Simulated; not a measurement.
# Br8Pb4, a composed functional: a self-consistent calculation at fixed positions

Program: an electronic-structure code (development build), plane waves with its own PAW datasets. The cell is strained, with displaced atoms. It was generated, and needn't be a real material. It carries a charge of +1 e.

## Input

Lengths are in Å, energies in eV and positions fractional. Keys for the starting density, mixing and convergence are left out.

```yaml
crystal:
  lattice:
    - [8.184747, -0.140163, -0.193735]
    - [-0.165921, 9.576286, 0.310733]
    - [-0.113753, 0.154126, 4.789011]
  atoms:
    - { symbol: Br, position: [0.865637, 0.094598, 0.211284] }
    - { symbol: Br, position: [0.128092, 0.927204, 0.714484] }
    - { symbol: Br, position: [0.358868, 0.426263, 0.241457] }
    - { symbol: Br, position: [0.650435, 0.565061, 0.756589] }
    - { symbol: Br, position: [0.47686, 0.826319, 0.285534] }
    - { symbol: Br, position: [0.516373, 0.155655, 0.740751] }
    - { symbol: Br, position: [0.990627, 0.670581, 0.209182] }
    - { symbol: Br, position: [0.031675, 0.335834, 0.793551] }
    - { symbol: Pb, position: [0.262679, 0.086653, 0.234051] }
    - { symbol: Pb, position: [0.737526, 0.927025, 0.786185] }
    - { symbol: Pb, position: [0.766874, 0.404904, 0.229298] }
    - { symbol: Pb, position: [0.232905, 0.594673, 0.762952] }
kpoints:
  mp_grid: { grid: [3, 2, 4], shift: [0.0, 0.5, 0.0] }
magnetization:
  spin_polarized: false
scf:
  occupations: { method: fermi_dirac }
  lower_state_search: "off"
hamiltonian:
  pseudopotentials: { kind: paw }
  xc: { exchange: rpbe, correlation: pbe }
total_charge: 1
basis:
  ecutwfc: 420
```

## Result

- Free energy: -70017.2301 eV per cell, -5834.7692 eV per atom (its zero depends on the PAW datasets)
- Energy extrapolated to zero smearing: -70017.0928 eV per cell
- Valence electrons: 111
- k-points at the start of the run: 12
- Spin: not polarised

Electrons near each atom are the smooth valence density's integral over a sphere (radii in Å: Br 1.40, Pb 1.40). The spheres may overlap, only waves up to 11 Å⁻¹ are summed, and the values aren't ionic charges.

| Atom | Electrons |
|---|---|
| Br 1 | 6.06 |
| Br 2 | 6.03 |
| Br 3 | 6.01 |
| Br 4 | 6.01 |
| Br 5 | 6.00 |
| Br 6 | 6.04 |
| Br 7 | 6.00 |
| Br 8 | 6.02 |
| Pb 9 | 11.72 |
| Pb 10 | 11.74 |
| Pb 11 | 11.73 |
| Pb 12 | 11.73 |

Long-wave Fourier components of the smooth valence density, as the integral over the cell of the density times exp(-iG·r), in electrons:

| h k l | d, Å | Re | Im |
|---|---|---|---|
| 0 1 0 | 9.558 | 0.86 | -1.54 |
| 1 0 0 | 8.175 | 1.50 | -0.76 |
| 1 -1 0 | 6.313 | -4.31 | 0.52 |
| 1 1 0 | 6.116 | 0.08 | 0.29 |
| 0 2 0 | 4.779 | 20.3 | -1.57 |
| 0 0 1 | 4.778 | 7.35 | -0.02 |
| 0 1 1 | 4.386 | -14.3 | -0.91 |
| 1 0 -1 | 4.210 | 3.86 | 2.92 |
| 1 -2 0 | 4.185 | 20.1 | 1.48 |
| 0 1 -1 | 4.169 | 11.8 | -2.32 |
| 2 0 0 | 4.087 | -23.4 | -0.71 |
| 1 2 0 | 4.069 | -21.5 | 1.49 |
| 1 0 1 | 4.045 | 2.65 | 3.17 |
| 1 -1 -1 | 3.960 | 19.8 | 2.42 |

This state isn't known to be the ground state.
